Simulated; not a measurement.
# Zn2Au2, a composed functional: a self-consistent calculation at fixed positions

Program: an electronic-structure code (development build), plane waves with its own PAW datasets. The cell is a known structure type with other elements put in, then strained and with its atoms displaced. It was generated, and needn't be a real material.

## Input

Lengths are in Å, energies in eV and positions fractional. Keys for the starting density, mixing and convergence are left out.

```yaml
crystal:
  lattice:
    - [0.012186, 3.278743, 3.222767]
    - [3.152692, 0.034555, 3.200398]
    - [3.149387, 3.253069, 0.03786]
  atoms:
    - { symbol: Zn, position: [0.173145, 0.221272, 0.218032] }
    - { symbol: Zn, position: [0.610485, 0.796606, 0.776904] }
    - { symbol: Au, position: [0.900445, 0.016179, 0.096464] }
    - { symbol: Au, position: [0.513757, 0.499233, 0.499353] }
kpoints:
  mp_grid: { grid: [3, 3, 3], shift: [0, 0, 0] }
magnetization:
  spin_polarized: false
scf:
  occupations: { method: fermi_dirac }
hamiltonian:
  pseudopotentials: { kind: paw }
  xc:
    exchange: pbe
    correlation: pbe
    exx: { coeff: 0.348, omega: 0.242 }
basis:
  ecutwfc: 420
```

## Result

The hybrid ran on the mesh above. Its free energy and density were then corrected to a 5×5×5 mesh, by adding the change that a PBE run showed between the two meshes.

- Free energy: -32944.8245 eV per cell, -8236.2061 eV per atom (its zero depends on the PAW datasets)
- Valence electrons: 62
- k-points at the start of the run: 14
- Spin: not polarised

Electrons near each atom are the smooth valence density's integral over a sphere (radii in Å: Zn 1.40, Au 1.40). The spheres may overlap, only waves up to 11 Å⁻¹ are summed, and the values aren't ionic charges.

| Atom | Electrons |
|---|---|
| Zn 1 | 11.57 |
| Zn 2 | 11.40 |
| Au 3 | 18.06 |
| Au 4 | 18.03 |

Long-wave Fourier components of the smooth valence density, as its integral over the cell times exp(-iG·r), in electrons:

| h k l | d, Å | Re | Im |
|---|---|---|---|
| 1 1 1 | 3.721 | -3.35 | -2.59 |
| 1 0 0 | 3.702 | -5.37 | 6.92 |
| 0 1 0 | 3.669 | 4.29 | -1.70 |
| 0 0 1 | 3.663 | 0.98 | -7.77 |
| 1 0 1 | 3.248 | 11.5 | -12.2 |
| 1 1 0 | 3.192 | 8.91 | -5.05 |
| 0 1 1 | 3.145 | 5.72 | -7.24 |
| 2 1 1 | 2.298 | 19.5 | 16.8 |
| 1 1 2 | 2.263 | 25.3 | 1.84 |
| 1 -1 0 | 2.256 | 24.2 | 13.4 |
| 0 1 -1 | 2.256 | 29.9 | 3.09 |
| 1 2 1 | 2.246 | 27.2 | 4.74 |
| 1 0 -1 | 2.235 | 21.3 | 15.1 |
| 2 1 2 | 1.962 | 0.69 | 3.27 |

This state isn't known to be the ground state.
